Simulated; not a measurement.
# C2B4Sr3, r2SCAN: a self-consistent calculation at fixed positions

Program: an electronic-structure code (development build), plane waves with its own PAW datasets. The cell is a crystal's, with a point defect. It was generated, and needn't be a real material.

## Input

Lengths are in Å, energies in eV and positions fractional. Keys for the starting density, mixing and convergence are left out.

```yaml
crystal:
  lattice:
    - [5.252589, 0.007741, -0.017031]
    - [0.007741, 5.369001, -0.047634]
    - [-0.029239, -0.081776, 9.037306]
  atoms:
    - { symbol: C, position: [0.006819, 0.497204, 0.221101] }
    - { symbol: C, position: [0.498428, 0.001545, 0.788054] }
    - { symbol: B, position: [0.233992, 0.495914, 0.053082] }
    - { symbol: B, position: [0.496197, 0.752726, 0.952081] }
    - { symbol: B, position: [0.773194, 0.508125, 0.047635] }
    - { symbol: B, position: [0.500515, 0.242767, 0.946871] }
    - { symbol: Sr, position: [0.004012, 0.001968, 0.497447] }
    - { symbol: Sr, position: [0.500357, 0.999349, 0.211203] }
    - { symbol: Sr, position: [0.995236, 0.498212, 0.787921] }
kpoints:
  mp_grid: { grid: [4, 4, 2], shift: [0.5, 0.0, 0.5] }
magnetization:
  spin_polarized: false
scf:
  occupations: { method: fermi_dirac }
  lower_state_search: "off"
hamiltonian:
  pseudopotentials: { kind: paw }
  xc: r2scan
basis:
  ecutwfc: 500
```

## Result

- Free energy: -11781.6954 eV per cell, -1309.0773 eV per atom (its zero depends on the PAW datasets)
- Energy extrapolated to zero smearing: -11781.6264 eV per cell
- Valence electrons: 50
- k-points at the start of the run: 16
- Spin: not polarised

Electrons near each atom are the smooth valence density's integral over a sphere (radii in Å: C 1.06, B 1.15, Sr 1.40). The spheres may overlap, only waves up to 11 Å⁻¹ are summed, and the values aren't ionic charges.

| Atom | Electrons |
|---|---|
| C 1 | 3.25 |
| C 2 | 3.25 |
| B 3 | 2.37 |
| B 4 | 2.33 |
| B 5 | 2.35 |
| B 6 | 2.36 |
| Sr 7 | 7.91 |
| Sr 8 | 8.02 |
| Sr 9 | 8.04 |

Long-wave Fourier components of the smooth valence density, as its integral over the cell times exp(-iG·r), in electrons:

| h k l | d, Å | Re | Im |
|---|---|---|---|
| 0 0 1 | 9.036 | 7.64 | -0.17 |
| 0 1 0 | 5.368 | 2.72 | -0.17 |
| 1 0 0 | 5.253 | 3.11 | -0.18 |
| 0 1 -1 | 4.652 | -10.5 | 5.43 |
| 0 1 1 | 4.579 | -10.1 | -5.08 |
| 1 0 -1 | 4.554 | -9.88 | -4.76 |
| 1 0 1 | 4.528 | -10.5 | 5.06 |
| 0 0 2 | 4.518 | -4.26 | 0.52 |
| 1 1 0 | 3.760 | -12.3 | -0.39 |
| 1 -1 0 | 3.749 | -12.1 | -0.01 |
| 1 1 -1 | 3.493 | -9.78 | 0.08 |
| 0 1 -2 | 3.488 | 2.80 | 1.16 |
| 1 -1 1 | 3.473 | -8.86 | 0.03 |
| 1 -1 -1 | 3.453 | -9.67 | 0.12 |

This state isn't known to be the ground state.
